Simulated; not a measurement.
# Ca4C6Li2H2, r2SCAN: a self-consistent calculation at fixed positions

Program: an electronic-structure code (development build), plane waves with its own PAW datasets. The cell is strained, with displaced atoms. It was generated, and needn't be a real material.

## Input

Lengths are in Å, energies in eV and positions fractional. Keys for the starting density, mixing and convergence are left out.

```yaml
crystal:
  lattice:
    - [6.824733, -0.050732, 0.03743]
    - [-0.050732, 6.840743, -0.055464]
    - [0.02058, -0.030495, 3.747511]
  atoms:
    - { symbol: Ca, position: [0.168252, 0.691472, 0.489198] }
    - { symbol: Ca, position: [0.316944, 0.18602, 0.516792] }
    - { symbol: Ca, position: [0.814479, 0.322273, 0.499396] }
    - { symbol: Ca, position: [0.682436, 0.813921, 0.500159] }
    - { symbol: C, position: [0.633201, 0.137639, 0.992612] }
    - { symbol: C, position: [0.872644, 0.655019, 0.992454] }
    - { symbol: C, position: [0.369485, 0.863167, 0.990807] }
    - { symbol: C, position: [0.14289, 0.366291, 0.008425] }
    - { symbol: C, position: [0.995032, 0.495604, 0.014822] }
    - { symbol: C, position: [0.505241, 0.010392, 0.011806] }
    - { symbol: Li, position: [0.010334, 0.993413, 0.012339] }
    - { symbol: Li, position: [0.493182, 0.492413, 0.989365] }
    - { symbol: H, position: [0.017556, 0.990209, 0.469282] }
    - { symbol: H, position: [0.50211, 0.500995, 0.543264] }
kpoints:
  mp_grid: { grid: [3, 3, 5], shift: [0.5, 0.0, 0.0] }
magnetization:
  spin_polarized: false
scf:
  occupations: { method: fermi_dirac }
  lower_state_search: "off"
hamiltonian:
  pseudopotentials: { kind: paw }
  xc: r2scan
basis:
  ecutwfc: 500
```

## Result

- Free energy: -9243.3284 eV per cell, -660.2377 eV per atom (its zero depends on the PAW datasets)
- Energy extrapolated to zero smearing: -9243.3283 eV per cell
- Valence electrons: 72
- k-points at the start of the run: 23
- Spin: not polarised

Electrons near each atom are the smooth valence density's integral over a sphere (radii in Å: Ca 1.40, C 1.06, Li 1.40, H 0.66). The spheres may overlap, only waves up to 11 Å⁻¹ are summed, and the values aren't ionic charges.

| Atom | Electrons |
|---|---|
| Ca 1 | 8.55 |
| Ca 2 | 8.54 |
| Ca 3 | 8.53 |
| Ca 4 | 8.53 |
| C 5 | 4.41 |
| C 6 | 4.05 |
| C 7 | 4.09 |
| C 8 | 4.10 |
| C 9 | 4.57 |
| C 10 | 4.89 |
| Li 11 | 2.85 |
| Li 12 | 2.84 |
| H 13 | 0.68 |
| H 14 | 0.68 |

Long-wave Fourier components of the smooth valence density, as its integral over the cell times exp(-iG·r), in electrons:

| h k l | d, Å | Re | Im |
|---|---|---|---|
| 0 1 0 | 6.840 | 0.14 | 0.37 |
| 1 0 0 | 6.824 | 0.42 | 0.02 |
| 1 -1 0 | 4.867 | -10.2 | -1.99 |
| 1 1 0 | 4.796 | -11.0 | 1.02 |
| 0 0 1 | 3.747 | -6.38 | 0.12 |
| 0 2 0 | 3.420 | -8.76 | 1.18 |
| 2 0 0 | 3.412 | -6.39 | -1.10 |
| 0 1 -1 | 3.309 | -0.39 | -0.33 |
| 1 0 1 | 3.300 | -0.51 | -1.82 |
| 1 0 -1 | 3.270 | -0.57 | 1.01 |
| 0 1 1 | 3.264 | 1.03 | -0.37 |
| 1 -2 0 | 3.075 | 7.11 | -0.47 |
| 2 -1 0 | 3.071 | -8.49 | -1.79 |
| 1 2 0 | 3.039 | -8.05 | 0.14 |

This state isn't known to be the ground state.
